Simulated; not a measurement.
# Mn2Se2, PBEsol: a self-consistent calculation at fixed positions

Program: an electronic-structure code (development build), plane waves with its own PAW datasets. The cell is a known structure type with other elements put in, at an estimated volume. It was generated, and needn't be a real material.

## Input

Lengths are in Å, energies in eV and positions fractional. Keys for the starting density, mixing and convergence are left out.

```yaml
crystal:
  lattice:
    - [3.39905201, 0.0, 0.0]
    - [-1.699526, 2.94366761, 0.0]
    - [0.0, 0.0, 6.57349155]
  atoms:
    - { symbol: Mn, position: [0.3333, 0.6667, 0.25], spin: 4.5, spin_axis: [1.0, 0.0, 0.0] }
    - { symbol: Mn, position: [0.6666, 0.3333, 0.75], spin: 4.5, spin_axis: [-0.5, 0.86602, 0.0] }
    - { symbol: Se, position: [0.0, 0.0, 0.0] }
    - { symbol: Se, position: [0.0, 0.0, 0.5] }
kpoints:
  mp_grid: { grid: [6, 6, 3], shift: [0.0, 0.0, 0.0] }
magnetization:
  noncollinear: true
  spin_orbit: false
scf:
  occupations: { method: fermi_dirac }
hamiltonian:
  pseudopotentials: { kind: paw }
  xc: pbesol
basis:
  ecutwfc: 420
```

## Result

- Free energy: -18586.2631 eV per cell, -4646.5658 eV per atom (its zero depends on the PAW datasets)
- Energy extrapolated to zero smearing: -18586.2130 eV per cell
- Valence electrons: 62
- k-points at the start of the run: 26
- Spin: spinor wavefunctions
- Total spin moment of the cell: about (3.8, 6.6, 0.0) μB

Electrons near each atom are the smooth valence density's integral over a sphere (radii in Å: Mn 1.40, Se 1.40). The spheres may overlap, only waves up to 11 Å⁻¹ are summed, and the values aren't ionic charges. The spin moments are the program's own, under a smooth weight round each atom that overlaps its neighbours', so an atom can show some of a neighbour's spin and they needn't add up to the total.

| Atom | Electrons | Spin moment (x, y, z), μB |
|---|---|---|
| Mn 1 | 14.37 | 1.70, 2.93, 0.00 |
| Mn 2 | 14.37 | 1.69, 2.94, 0.00 |
| Se 3 | 15.26 | 0.04, 0.07, 0.00 |
| Se 4 | 15.26 | 0.04, 0.07, 0.00 |

Long-wave Fourier components of the smooth valence density, as its integral over the cell times exp(-iG·r), in electrons:

| h k l | d, Å | Re | Im |
|---|---|---|---|
| 0 0 2 | 3.287 | 1.18 | 0.00 |
| 0 1 0 | 2.944 | 11.2 | 0.00 |
| 1 0 0 | 2.944 | 11.2 | 0.00 |
| 1 -1 0 | 2.944 | 11.2 | 0.00 |
| 0 1 1 | 2.687 | 16.7 | 0.00 |
| 0 1 -1 | 2.687 | -16.7 | 0.00 |
| 1 0 1 | 2.687 | -16.7 | -0.01 |
| 1 0 -1 | 2.687 | 16.7 | 0.01 |
| 1 -1 1 | 2.687 | 16.7 | 0.01 |
| 1 -1 -1 | 2.687 | -16.7 | -0.01 |
| 0 1 2 | 2.193 | 25.2 | 0.00 |
| 0 1 -2 | 2.193 | 25.2 | 0.00 |
| 1 0 2 | 2.193 | 25.2 | 0.00 |
| 1 0 -2 | 2.193 | 25.2 | 0.00 |

This state isn't known to be the ground state.
